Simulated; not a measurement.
# F6AgSn, r2SCAN: a self-consistent calculation at fixed positions

Program: an electronic-structure code (development build), plane waves with its own PAW datasets. The cell is strained, with displaced atoms. It was generated, and needn't be a real material.

## Input

Lengths are in Å, energies in eV and positions fractional. Keys for the starting density, mixing and convergence are left out.

```yaml
crystal:
  lattice:
    - [5.177951, -0.000197, 0.00238]
    - [-2.516565, 4.586704, -0.002494]
    - [0.070818, -2.736738, 4.899657]
  atoms:
    - { symbol: F, position: [0.258308, 0.855594, 0.748162] }
    - { symbol: F, position: [0.750921, 0.150897, 0.278048] }
    - { symbol: F, position: [0.576423, 0.444151, 0.697748] }
    - { symbol: F, position: [0.414808, 0.555795, 0.260422] }
    - { symbol: F, position: [0.857016, 0.126977, 0.731245] }
    - { symbol: F, position: [0.159687, 0.889664, 0.278544] }
    - { symbol: Ag, position: [0.999555, 0.004555, 0.989909] }
    - { symbol: Sn, position: [0.51783, 0.990794, 0.486363] }
kpoints:
  mp_grid: { grid: [4, 5, 4], shift: [0.0, 0.0, 0.0] }
magnetization:
  spin_polarized: false
scf:
  occupations: { method: tetrahedron }
  lower_state_search: "off"
hamiltonian:
  pseudopotentials: { kind: paw }
  xc: r2scan
basis:
  ecutwfc: 500
```

## Result

- Free energy: -18499.9898 eV per cell, -2312.4987 eV per atom (its zero depends on the PAW datasets)
- Valence electrons: 75
- k-points at the start of the run: 42
- Spin: not polarised

Electrons near each atom are the smooth valence density's integral over a sphere (radii in Å: F 0.96, Ag 1.40, Sn 1.40). The spheres may overlap, only waves up to 11 Å⁻¹ are summed, and the values aren't ionic charges.

| Atom | Electrons |
|---|---|
| F 1 | 6.71 |
| F 2 | 6.81 |
| F 3 | 6.73 |
| F 4 | 6.80 |
| F 5 | 6.81 |
| F 6 | 6.77 |
| Ag 7 | 17.83 |
| Sn 8 | 13.42 |

Long-wave Fourier components of the smooth valence density, as its integral over the cell times exp(-iG·r), in electrons:

| h k l | d, Å | Re | Im |
|---|---|---|---|
| 0 0 1 | 4.899 | -0.48 | -0.07 |
| 1 0 0 | 4.398 | 1.08 | 0.47 |
| 1 -1 0 | 4.298 | 1.70 | 2.41 |
| 0 1 -1 | 4.291 | 2.57 | -0.01 |
| 0 1 0 | 4.004 | 28.9 | -0.49 |
| 1 -1 1 | 3.805 | 27.2 | 1.43 |
| 1 0 -1 | 3.770 | 27.9 | -4.32 |
| 1 0 1 | 2.931 | 17.9 | -0.31 |
| 1 -1 -1 | 2.856 | 15.6 | -1.45 |
| 0 1 -2 | 2.778 | 16.4 | -6.60 |
| 1 1 -1 | 2.645 | 8.58 | -1.91 |
| 1 -2 1 | 2.612 | 2.40 | -0.94 |
| 2 -1 0 | 2.588 | 1.57 | -1.04 |
| 0 1 1 | 2.550 | 6.41 | 0.48 |

This state isn't known to be the ground state.
